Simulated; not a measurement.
# Cu2Sc2O4, r2SCAN: a self-consistent calculation at fixed positions

Program: an electronic-structure code (development build), plane waves with its own PAW datasets. The cell is disordered. It was generated, and needn't be a real material.

## Input

Lengths are in Å, energies in eV and positions fractional. Keys for the starting density, mixing and convergence are left out.

```yaml
crystal:
  lattice:
    - [5.470907, 1.249625, -1.013542]
    - [-0.680129, 5.04557, 0.306901]
    - [0.890418, 0.312529, 3.864573]
  atoms:
    - { symbol: Cu, position: [0.991202, 0.988523, 0.103325] }
    - { symbol: Cu, position: [0.683255, 0.038887, 0.604491] }
    - { symbol: Sc, position: [0.604997, 0.651677, 0.162912] }
    - { symbol: Sc, position: [0.022905, 0.428582, 0.59802] }
    - { symbol: O, position: [0.627081, 0.186563, 0.086868] }
    - { symbol: O, position: [0.335235, 0.297694, 0.192417] }
    - { symbol: O, position: [0.195547, 0.612738, 0.05589] }
    - { symbol: O, position: [0.359304, 0.035582, 0.931759] }
kpoints:
  mp_grid: { grid: [3, 4, 5], shift: [0.5, 0.0, 0.5] }
magnetization:
  spin_polarized: false
scf:
  occupations: { method: fermi_dirac }
  lower_state_search: "off"
hamiltonian:
  pseudopotentials: { kind: paw }
  xc: r2scan
basis:
  ecutwfc: 500
```

## Result

- Free energy: -19809.2673 eV per cell, -2476.1584 eV per atom (its zero depends on the PAW datasets)
- Energy extrapolated to zero smearing: -19809.2276 eV per cell
- Valence electrons: 84
- k-points at the start of the run: 31
- Spin: not polarised

Electrons near each atom are the smooth valence density's integral over a sphere (radii in Å: Cu 1.40, Sc 1.40, O 0.95). The spheres may overlap, only waves up to 11 Å⁻¹ are summed, and the values aren't ionic charges.

| Atom | Electrons |
|---|---|
| Cu 1 | 18.40 |
| Cu 2 | 18.51 |
| Sc 3 | 9.26 |
| Sc 4 | 9.22 |
| O 5 | 5.54 |
| O 6 | 5.49 |
| O 7 | 5.53 |
| O 8 | 5.49 |

Long-wave Fourier components of the smooth valence density, as its integral over the cell times exp(-iG·r), in electrons:

| h k l | d, Å | Re | Im |
|---|---|---|---|
| 1 0 0 | 5.678 | 3.83 | 10.9 |
| 0 1 0 | 5.058 | 22.7 | -7.32 |
| 0 0 1 | 3.950 | 13.2 | -8.80 |
| 1 1 0 | 3.920 | 2.09 | 18.0 |
| 1 -1 0 | 3.648 | 0.85 | 13.4 |
| 1 0 1 | 3.324 | -1.98 | -15.9 |
| 0 1 1 | 3.280 | 9.38 | 8.88 |
| 1 0 -1 | 3.167 | 9.81 | -10.6 |
| 0 1 -1 | 2.970 | 0.73 | 2.41 |
| 1 1 1 | 2.957 | 12.9 | -19.2 |
| 2 0 0 | 2.839 | 5.25 | -15.4 |
| 1 -1 -1 | 2.736 | 24.2 | 8.78 |
| 1 1 -1 | 2.636 | 19.9 | 7.36 |
| 1 -1 1 | 2.627 | 10.6 | -34.8 |

This state isn't known to be the ground state.
